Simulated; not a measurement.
# NiCl2, PBE: a self-consistent calculation at fixed positions

Program: an electronic-structure code (development build), plane waves with its own PAW datasets. The cell is a known structure type with other elements put in, then strained and with its atoms displaced. It was generated, and needn't be a real material.

## Input

Lengths are in Å, energies in eV and positions fractional. Keys for the starting density, mixing and convergence are left out.

```yaml
crystal:
  lattice:
    - [1.665196, 3.047044, -0.016587]
    - [-1.77608, 3.111063, 0.013335]
    - [-0.012264, -2.055788, 5.75679]
  atoms:
    - { symbol: Ni, position: [0.053008, 0.982795, 0.016946] }
    - { symbol: Cl, position: [0.233556, 0.271623, 0.718433] }
    - { symbol: Cl, position: [0.734456, 0.849116, 0.252635] }
kpoints:
  mp_grid: { grid: [6, 6, 3], shift: [0.5, 0.5, 0.0] }
magnetization:
  spin_polarized: false
scf:
  occupations: { method: fermi_dirac }
  lower_state_search: "off"
hamiltonian:
  pseudopotentials: { kind: paw }
  xc: pbe
basis:
  ecutwfc: 420
```

## Result

- Free energy: -7999.4105 eV per cell, -2666.4702 eV per atom (its zero depends on the PAW datasets)
- Energy extrapolated to zero smearing: -7999.3101 eV per cell
- Valence electrons: 32
- k-points at the start of the run: 54
- Spin: not polarised

Electrons near each atom are the smooth valence density's integral over a sphere (radii in Å: Ni 1.38, Cl 1.28). The spheres may overlap, only waves up to 11 Å⁻¹ are summed, and the values aren't ionic charges.

| Atom | Electrons |
|---|---|
| Ni 1 | 17.20 |
| Cl 2 | 6.09 |
| Cl 3 | 6.19 |

Long-wave Fourier components of the smooth valence density, as its integral over the cell times exp(-iG·r), in electrons:

| h k l | d, Å | Re | Im |
|---|---|---|---|
| 0 0 1 | 5.755 | 15.0 | -1.80 |
| 1 1 -1 | 3.030 | 12.5 | -1.24 |
| 0 1 0 | 3.011 | 15.0 | 0.83 |
| 1 0 0 | 2.907 | 12.6 | -4.36 |
| 1 1 0 | 2.897 | 6.79 | -1.20 |
| 0 0 2 | 2.877 | 6.65 | -4.02 |
| 0 1 -1 | 2.863 | 7.22 | 5.75 |
| 1 0 -1 | 2.811 | 6.51 | -3.02 |
| 0 1 1 | 2.508 | 16.9 | -1.32 |
| 1 1 -2 | 2.508 | 16.9 | -2.37 |
| 1 0 1 | 2.422 | 15.5 | -4.28 |
| 1 1 1 | 2.296 | 12.4 | -4.06 |
| 0 1 -2 | 2.270 | 10.8 | 3.82 |
| 1 0 -2 | 2.263 | 12.2 | -1.46 |

This state isn't known to be the ground state.
